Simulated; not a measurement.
# Tb2O4, PBE +U: a self-consistent calculation at fixed positions

Program: an electronic-structure code (development build), plane waves with its own PAW datasets. The cell is a known structure type with other elements put in, at an estimated volume. It was generated, and needn't be a real material.

## Input

Lengths are in Å, energies in eV and positions fractional. Keys for the starting density, mixing and convergence are left out.

```yaml
crystal:
  lattice:
    - [2.63424354, 2.63424354, 0.0]
    - [-2.63424354, 2.63424354, 0.0]
    - [0.0, 0.0, 5.26848708]
  atoms:
    - { symbol: Tb, position: [0.0, 0.0, 0.0], spin: 7.0 }
    - { symbol: Tb, position: [0.5, 0.5, 0.5], spin: -7.0 }
    - { symbol: O, position: [0.5, 0.0, 0.25] }
    - { symbol: O, position: [0.0, 0.5, 0.75] }
    - { symbol: O, position: [0.5, 0.0, 0.75] }
    - { symbol: O, position: [0.0, 0.5, 0.25] }
kpoints:
  mp_grid: { grid: [5, 5, 4], shift: [0.5, 0.5, 0.5] }
magnetization:
  spin_polarized: true
scf:
  occupations: { method: gaussian, width: 0.0566 }
hamiltonian:
  pseudopotentials: { kind: paw }
  xc: pbe
  hubbard:
    projectors: all-electron-ortho-atomic
    sites: [{ species: Tb, l: f, u_eff: 2.3 }]
basis:
  ecutwfc: 420
```

## Result

- Free energy: -22163.9919 eV per cell, -3693.9986 eV per atom (its zero depends on the PAW datasets)
- Energy extrapolated to zero smearing: -22163.9919 eV per cell
- Valence electrons: 62
- k-points at the start of the run: 12
- Spin: collinear
- Total spin moment of the cell: about 0.0 μB

Electrons near each atom are the smooth valence density's integral over a sphere (radii in Å: Tb 1.40, O 0.95). The spheres may overlap, only waves up to 11 Å⁻¹ are summed, and the values aren't ionic charges. The spin moments are the program's own, from other spheres that don't overlap.

| Atom | Electrons | Spin moment, μB |
|---|---|---|
| Tb 1 | 16.89 | 6.32 |
| Tb 2 | 16.89 | -6.32 |
| O 3 | 5.70 | 0.00 |
| O 4 | 5.70 | 0.00 |
| O 5 | 5.70 | 0.00 |
| O 6 | 5.70 | 0.00 |

Long-wave Fourier components of the smooth valence density, as its integral over the cell times exp(-iG·r), in electrons:

| h k l | d, Å | Re | Im |
|---|---|---|---|
| 0 1 1 | 3.042 | 23.1 | 0.00 |
| 0 1 -1 | 3.042 | 23.1 | 0.00 |
| 1 0 1 | 3.042 | 23.1 | 0.00 |
| 1 0 -1 | 3.042 | 23.1 | 0.00 |
| 0 0 2 | 2.634 | 3.86 | 0.00 |
| 1 1 0 | 2.634 | 3.87 | 0.00 |
| 1 -1 0 | 2.634 | 3.87 | 0.00 |
| 0 2 0 | 1.863 | 24.4 | 0.00 |
| 1 1 2 | 1.863 | 24.4 | 0.00 |
| 1 1 -2 | 1.863 | 24.4 | 0.00 |
| 1 -1 2 | 1.863 | 24.4 | 0.00 |
| 1 -1 -2 | 1.863 | 24.4 | 0.00 |
| 2 0 0 | 1.863 | 24.4 | 0.00 |
| 0 1 3 | 1.589 | 10.1 | 0.00 |

This state isn't known to be the ground state. An open f shell has many self-consistent states, and a run often ends in a higher one.
